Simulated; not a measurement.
# Ag2Er2, r2SCAN: a self-consistent calculation at fixed positions

Program: an electronic-structure code (development build), plane waves with its own PAW datasets. The cell matches entry 1509303 of the Crystallography Open Database, at 1.032 times its volume per atom.

## Input

Lengths are in Å, energies in eV and positions fractional. Keys for the starting density, mixing and convergence are left out.

```yaml
crystal:
  lattice:
    - [3.61132054, 0.0, 3.61132054]
    - [0.0, 3.61132054, 0.0]
    - [3.61132054, 0.0, -3.61132054]
  atoms:
    - { symbol: Ag, position: [0.0, 0.0, 0.0] }
    - { symbol: Ag, position: [0.5, 0.0, 0.5] }
    - { symbol: Er, position: [0.0, 0.5, 0.5], spin: 3.0 }
    - { symbol: Er, position: [0.5, 0.5, 0.0], spin: -3.0 }
kpoints:
  mp_grid: { grid: [4, 5, 4], shift: [0.0, 0.5, 0.0] }
magnetization:
  spin_polarized: true
scf:
  occupations: { method: fermi_dirac }
hamiltonian:
  pseudopotentials: { kind: paw }
  xc: r2scan
basis:
  ecutwfc: 500
```

## Result

- Free energy: -39408.5363 eV per cell, -9852.1341 eV per atom (its zero depends on the PAW datasets)
- Energy extrapolated to zero smearing: -39408.4431 eV per cell
- Valence electrons: 82
- k-points at the start of the run: 42 (the crystal's symmetry wasn't imposed)
- Spin: collinear
- Total spin moment of the cell: about 0.0 μB

Electrons near each atom are the smooth valence density's integral over a sphere (radii in Å: Ag 1.40, Er 1.40). The spheres may overlap, only waves up to 11 Å⁻¹ are summed, and the values aren't ionic charges. The spin moments are the program's own, from other spheres that don't overlap.

| Atom | Electrons | Spin moment, μB |
|---|---|---|
| Ag 1 | 18.16 | 0.00 |
| Ag 2 | 18.16 | 0.00 |
| Er 3 | 19.78 | 2.85 |
| Er 4 | 19.78 | -2.85 |

Long-wave Fourier components of the smooth valence density, as its integral over the cell times exp(-iG·r), in electrons:

| h k l | d, Å | Re | Im |
|---|---|---|---|
| 0 1 0 | 3.611 | -3.49 | 0.00 |
| 1 0 1 | 3.611 | -3.50 | 0.00 |
| 1 0 -1 | 3.611 | -3.50 | 0.00 |
| 0 0 2 | 2.554 | 47.6 | 0.00 |
| 1 1 1 | 2.554 | 47.6 | 0.00 |
| 1 1 -1 | 2.554 | 47.6 | 0.00 |
| 1 -1 1 | 2.554 | 47.6 | 0.00 |
| 1 -1 -1 | 2.554 | 47.6 | 0.00 |
| 2 0 0 | 2.554 | 47.6 | 0.00 |
| 0 1 2 | 2.085 | -4.00 | 0.00 |
| 0 1 -2 | 2.085 | -4.00 | 0.00 |
| 2 1 0 | 2.085 | -4.00 | 0.00 |
| 2 -1 0 | 2.085 | -4.00 | 0.00 |
| 0 2 0 | 1.806 | 32.1 | 0.00 |

This state isn't known to be the ground state. An open f shell has many self-consistent states, and a run often ends in a higher one.
